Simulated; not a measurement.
# Lu6Sb2Fe, PBE: a self-consistent calculation at fixed positions

Program: an electronic-structure code (development build), plane waves with its own PAW datasets. The cell is strained, with displaced atoms. It was generated, and needn't be a real material.

## Input

Lengths are in Å, energies in eV and positions fractional. Keys for the starting density, mixing and convergence are left out.

```yaml
crystal:
  lattice:
    - [7.804763, 0.043312, -0.033448]
    - [-3.864873, 6.827599, 0.025641]
    - [-0.017229, 0.005304, 4.063523]
  atoms:
    - { symbol: Lu, position: [0.613198, 0.030901, 0.447799] }
    - { symbol: Lu, position: [0.399587, 0.415286, 0.531532] }
    - { symbol: Lu, position: [0.998261, 0.601375, 0.446546] }
    - { symbol: Sb, position: [0.339549, 0.686222, 0.021943] }
    - { symbol: Sb, position: [0.683881, 0.360106, 0.081025] }
    - { symbol: Lu, position: [0.234231, 0.027799, 0.025918] }
    - { symbol: Lu, position: [0.740421, 0.764635, 0.971404] }
    - { symbol: Lu, position: [0.983995, 0.227102, 0.983941] }
    - { symbol: Fe, position: [0.992614, 0.992911, 0.516204] }
kpoints:
  mp_grid: { grid: [3, 3, 5], shift: [0.5, 0.0, 0.5] }
magnetization:
  spin_polarized: false
scf:
  occupations: { method: fermi_dirac }
  lower_state_search: "off"
hamiltonian:
  pseudopotentials: { kind: paw }
  xc: pbe
basis:
  ecutwfc: 420
```

## Result

- Free energy: -105847.4335 eV per cell, -11760.8259 eV per atom (its zero depends on the PAW datasets)
- Energy extrapolated to zero smearing: -105847.3115 eV per cell
- Valence electrons: 196
- k-points at the start of the run: 23
- Spin: not polarised

Electrons near each atom are the smooth valence density's integral over a sphere (radii in Å: Lu 1.40, Sb 1.40, Fe 1.40). The spheres may overlap, only waves up to 11 Å⁻¹ are summed, and the values aren't ionic charges.

| Atom | Electrons |
|---|---|
| Lu 1 | 22.92 |
| Lu 2 | 22.86 |
| Lu 3 | 22.91 |
| Sb 4 | 13.33 |
| Sb 5 | 13.44 |
| Lu 6 | 23.01 |
| Lu 7 | 23.02 |
| Lu 8 | 23.04 |
| Fe 9 | 15.75 |

Long-wave Fourier components of the smooth valence density, as its integral over the cell times exp(-iG·r), in electrons:

| h k l | d, Å | Re | Im |
|---|---|---|---|
| 0 1 0 | 6.849 | 13.6 | -3.59 |
| 1 0 0 | 6.813 | 13.3 | 5.68 |
| 1 -1 0 | 6.749 | 15.9 | 3.13 |
| 0 0 1 | 4.063 | 9.22 | -12.3 |
| 1 1 0 | 3.960 | -2.46 | 3.39 |
| 1 -2 0 | 3.922 | -2.71 | 4.29 |
| 2 -1 0 | 3.902 | -12.4 | -11.3 |
| 1 0 -1 | 3.499 | 5.49 | -0.83 |
| 0 1 1 | 3.499 | 13.0 | -0.76 |
| 1 -1 -1 | 3.495 | 22.8 | -16.6 |
| 0 1 -1 | 3.490 | 13.4 | 2.29 |
| 1 0 1 | 3.481 | 11.3 | 0.79 |
| 1 -1 1 | 3.468 | 3.48 | 24.6 |
| 0 2 0 | 3.425 | 16.4 | -13.0 |

This state isn't known to be the ground state.
